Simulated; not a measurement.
# Al4Ce2, PBE: a self-consistent calculation at fixed positions

Program: an electronic-structure code (development build), plane waves with its own PAW datasets. The cell is strained, with displaced atoms. It was generated, and needn't be a real material.

## Input

Lengths are in Å, energies in eV and positions fractional. Keys for the starting density, mixing and convergence are left out.

```yaml
crystal:
  lattice:
    - [-0.008526, 4.051675, 4.058725]
    - [4.056944, -0.017409, 4.067608]
    - [4.056128, 4.059741, -0.016593]
  atoms:
    - { symbol: Al, position: [0.630512, 0.624788, 0.610297] }
    - { symbol: Al, position: [0.161659, 0.59587, 0.60411] }
    - { symbol: Al, position: [0.593765, 0.582425, 0.154448] }
    - { symbol: Al, position: [0.601661, 0.140819, 0.638116] }
    - { symbol: Ce, position: [0.01374, 0.002506, 0.990015] }
    - { symbol: Ce, position: [0.276093, 0.233156, 0.260408] }
kpoints:
  mp_grid: { grid: [4, 4, 4], shift: [0.0, 0.0, 0.5] }
magnetization:
  spin_polarized: false
scf:
  occupations: { method: fermi_dirac }
  lower_state_search: "off"
hamiltonian:
  pseudopotentials: { kind: paw }
  xc: pbe
basis:
  ecutwfc: 420
```

## Result

- Free energy: -15303.4503 eV per cell, -2550.5751 eV per atom (its zero depends on the PAW datasets)
- Energy extrapolated to zero smearing: -15303.2272 eV per cell
- Valence electrons: 36
- k-points at the start of the run: 32
- Spin: not polarised

Electrons near each atom are the smooth valence density's integral over a sphere (radii in Å: Al 1.40, Ce 1.40). The spheres may overlap, only waves up to 11 Å⁻¹ are summed, and the values aren't ionic charges.

| Atom | Electrons |
|---|---|
| Al 1 | 2.04 |
| Al 2 | 2.12 |
| Al 3 | 2.12 |
| Al 4 | 2.10 |
| Ce 5 | 9.36 |
| Ce 6 | 9.39 |

Long-wave Fourier components of the smooth valence density, as its integral over the cell times exp(-iG·r), in electrons:

| h k l | d, Å | Re | Im |
|---|---|---|---|
| 0 1 0 | 4.705 | 5.84 | -6.38 |
| 0 0 1 | 4.704 | 4.67 | -5.46 |
| 1 0 0 | 4.691 | 3.62 | -6.80 |
| 1 1 1 | 4.678 | 6.92 | 4.92 |
| 1 1 0 | 4.071 | 0.52 | -0.15 |
| 1 0 1 | 4.064 | 0.45 | 1.45 |
| 0 1 1 | 4.061 | 0.66 | 0.11 |
| 0 1 -1 | 2.885 | 8.35 | 0.16 |
| 1 0 -1 | 2.878 | 8.33 | -1.01 |
| 1 -1 0 | 2.876 | 8.21 | -1.40 |
| 1 2 1 | 2.872 | 8.21 | 0.05 |
| 1 1 2 | 2.869 | 8.21 | -0.79 |
| 2 1 1 | 2.867 | 8.00 | -1.43 |
| 1 1 -1 | 2.459 | 3.16 | -3.58 |

This state isn't known to be the ground state.
